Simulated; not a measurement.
# Mn2Cr4O8, PBE +U: a self-consistent calculation at fixed positions

Program: an electronic-structure code (development build), plane waves with its own PAW datasets. The cell is strained, with displaced atoms. It was generated, and needn't be a real material.

## Input

Lengths are in Å, energies in eV and positions fractional. Keys for the starting density, mixing and convergence are left out.

```yaml
crystal:
  lattice:
    - [0.039021, 4.237416, 4.186521]
    - [4.229153, 0.01918, 4.206362]
    - [4.181485, 4.209589, 0.066847]
  atoms:
    - { symbol: Mn, position: [0.961702, 0.017186, 0.994084] }
    - { symbol: Mn, position: [0.235024, 0.240721, 0.296218] }
    - { symbol: Cr, position: [0.622663, 0.654226, 0.608738] }
    - { symbol: Cr, position: [0.128892, 0.607195, 0.622735] }
    - { symbol: Cr, position: [0.667668, 0.572631, 0.146757] }
    - { symbol: Cr, position: [0.593159, 0.153962, 0.605444] }
    - { symbol: O, position: [0.428634, 0.401479, 0.376421] }
    - { symbol: O, position: [0.408207, 0.886805, 0.858576] }
    - { symbol: O, position: [0.389795, 0.406228, 0.805442] }
    - { symbol: O, position: [0.85275, 0.417159, 0.81392] }
    - { symbol: O, position: [0.866642, 0.359192, 0.388101] }
    - { symbol: O, position: [0.848353, 0.874795, 0.862292] }
    - { symbol: O, position: [0.34323, 0.872088, 0.4163] }
    - { symbol: O, position: [0.850999, 0.856095, 0.433158] }
kpoints:
  mp_grid: { grid: [4, 4, 4], shift: [0.0, 0.5, 0.5] }
magnetization:
  spin_polarized: true
scf:
  occupations: { method: fermi_dirac, width: 0.0816 }
hamiltonian:
  pseudopotentials: { kind: paw }
  xc: pbe
  hubbard:
    projectors: all-electron-ortho-atomic
    sites:
      - { species: Cr, l: d, u_eff: 1.68 }
      - { species: Mn, l: d, u_eff: 2.45 }
basis:
  ecutwfc: 420
```

## Result

- Free energy: -25844.2414 eV per cell, -1846.0172 eV per atom (its zero depends on the PAW datasets)
- Energy extrapolated to zero smearing: -25844.2408 eV per cell
- Valence electrons: 134
- k-points at the start of the run: 32
- Spin: collinear
- Total spin moment of the cell: about 4.0 μB

Electrons near each atom are the smooth valence density's integral over a sphere (radii in Å: Mn 1.40, Cr 1.40, O 0.95). The spheres may overlap, only waves up to 11 Å⁻¹ are summed, and the values aren't ionic charges. The spin moments are the program's own, from other spheres that don't overlap.

| Atom | Electrons | Spin moment, μB |
|---|---|---|
| Mn 1 | 14.54 | 3.74 |
| Mn 2 | 14.99 | 3.54 |
| Cr 3 | 14.47 | -2.14 |
| Cr 4 | 14.22 | -2.23 |
| Cr 5 | 14.34 | -1.99 |
| Cr 6 | 14.94 | 2.01 |
| O 7 | 6.03 | 0.01 |
| O 8 | 5.71 | 0.06 |
| O 9 | 5.78 | 0.02 |
| O 10 | 5.82 | 0.05 |
| O 11 | 5.86 | 0.02 |
| O 12 | 5.74 | 0.03 |
| O 13 | 5.79 | 0.03 |
| O 14 | 5.83 | 0.00 |

Long-wave Fourier components of the smooth valence density, as the integral over the cell of the density times exp(-iG·r), in electrons:

| h k l | d, Å | Re | Im |
|---|---|---|---|
| 1 1 1 | 4.883 | -4.39 | -6.56 |
| 0 1 0 | 4.854 | -8.05 | 0.99 |
| 1 0 0 | 4.823 | -5.65 | 10.5 |
| 0 0 1 | 4.780 | -17.1 | 7.95 |
| 1 0 1 | 4.214 | 7.16 | 4.62 |
| 0 1 1 | 4.185 | -1.08 | 2.21 |
| 1 1 0 | 4.162 | -0.74 | -0.77 |
| 1 2 1 | 2.982 | 21.2 | 8.20 |
| 2 1 1 | 2.978 | 20.5 | 9.09 |
| 1 -1 0 | 2.973 | 19.2 | -2.93 |
| 1 1 2 | 2.966 | 20.1 | 4.25 |
| 0 1 -1 | 2.945 | 22.9 | -0.02 |
| 1 0 -1 | 2.921 | 20.0 | 8.01 |
| 2 1 2 | 2.548 | 9.06 | -20.6 |

This state isn't known to be the ground state.
